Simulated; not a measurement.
# K2Sb2Mn2, PBE: a self-consistent calculation at fixed positions

Program: an electronic-structure code (development build), plane waves with its own PAW datasets. The cell matches entry 1521901 of the Crystallography Open Database, at 0.999 times its volume per atom.

## Input

Lengths are in Å, energies in eV and positions fractional. Keys for the starting density, mixing and convergence are left out.

```yaml
crystal:
  lattice:
    - [4.626844, 0.0, 0.0]
    - [0.0, 4.626844, 0.0]
    - [0.0, 0.0, 8.117217]
  atoms:
    - { symbol: K, position: [0.0, 0.5, 0.656] }
    - { symbol: K, position: [0.5, 0.0, 0.344] }
    - { symbol: Sb, position: [0.0, 0.5, 0.196] }
    - { symbol: Sb, position: [0.5, 0.0, 0.804] }
    - { symbol: Mn, position: [0.0, 0.0, 0.0] }
    - { symbol: Mn, position: [0.5, 0.5, 0.0] }
kpoints:
  mp_grid: { grid: [4, 4, 3], shift: [0.5, 0.5, 0.5] }
magnetization:
  spin_polarized: false
scf:
  occupations: { method: fermi_dirac, width: 0.0926 }
  lower_state_search: "off"
hamiltonian:
  pseudopotentials: { kind: paw }
  xc: pbe
basis:
  ecutwfc: 420
```

## Result

- Free energy: -23840.4193 eV per cell, -3973.4032 eV per atom (its zero depends on the PAW datasets)
- Energy extrapolated to zero smearing: -23840.2479 eV per cell
- Valence electrons: 78
- k-points at the start of the run: 6
- Spin: not polarised

Electrons near each atom are the smooth valence density's integral over a sphere (radii in Å: K 1.40, Sb 1.40, Mn 1.40). The spheres may overlap, only waves up to 11 Å⁻¹ are summed, and the values aren't ionic charges.

| Atom | Electrons |
|---|---|
| K 1 | 7.85 |
| K 2 | 7.85 |
| Sb 3 | 13.15 |
| Sb 4 | 13.15 |
| Mn 5 | 14.10 |
| Mn 6 | 14.10 |

Long-wave Fourier components of the smooth valence density, as its integral over the cell times exp(-iG·r), in electrons:

| h k l | d, Å | Re | Im |
|---|---|---|---|
| 0 0 1 | 8.117 | 28.7 | 0.00 |
| 0 0 2 | 4.059 | 2.05 | 0.00 |
| 0 1 1 | 4.020 | 0.00 | 10.2 |
| 0 1 -1 | 4.020 | 0.00 | -10.2 |
| 1 0 1 | 4.020 | 0.00 | -10.2 |
| 1 0 -1 | 4.020 | 0.00 | 10.2 |
| 1 1 0 | 3.272 | -8.13 | 0.00 |
| 1 -1 0 | 3.272 | -8.13 | 0.00 |
| 0 1 2 | 3.051 | 0.00 | 20.7 |
| 0 1 -2 | 3.051 | 0.00 | -20.7 |
| 1 0 2 | 3.051 | 0.00 | -20.7 |
| 1 0 -2 | 3.051 | 0.00 | 20.7 |
| 1 1 1 | 3.034 | 20.7 | 0.00 |
| 1 1 -1 | 3.034 | 20.7 | 0.00 |

This state isn't known to be the ground state.
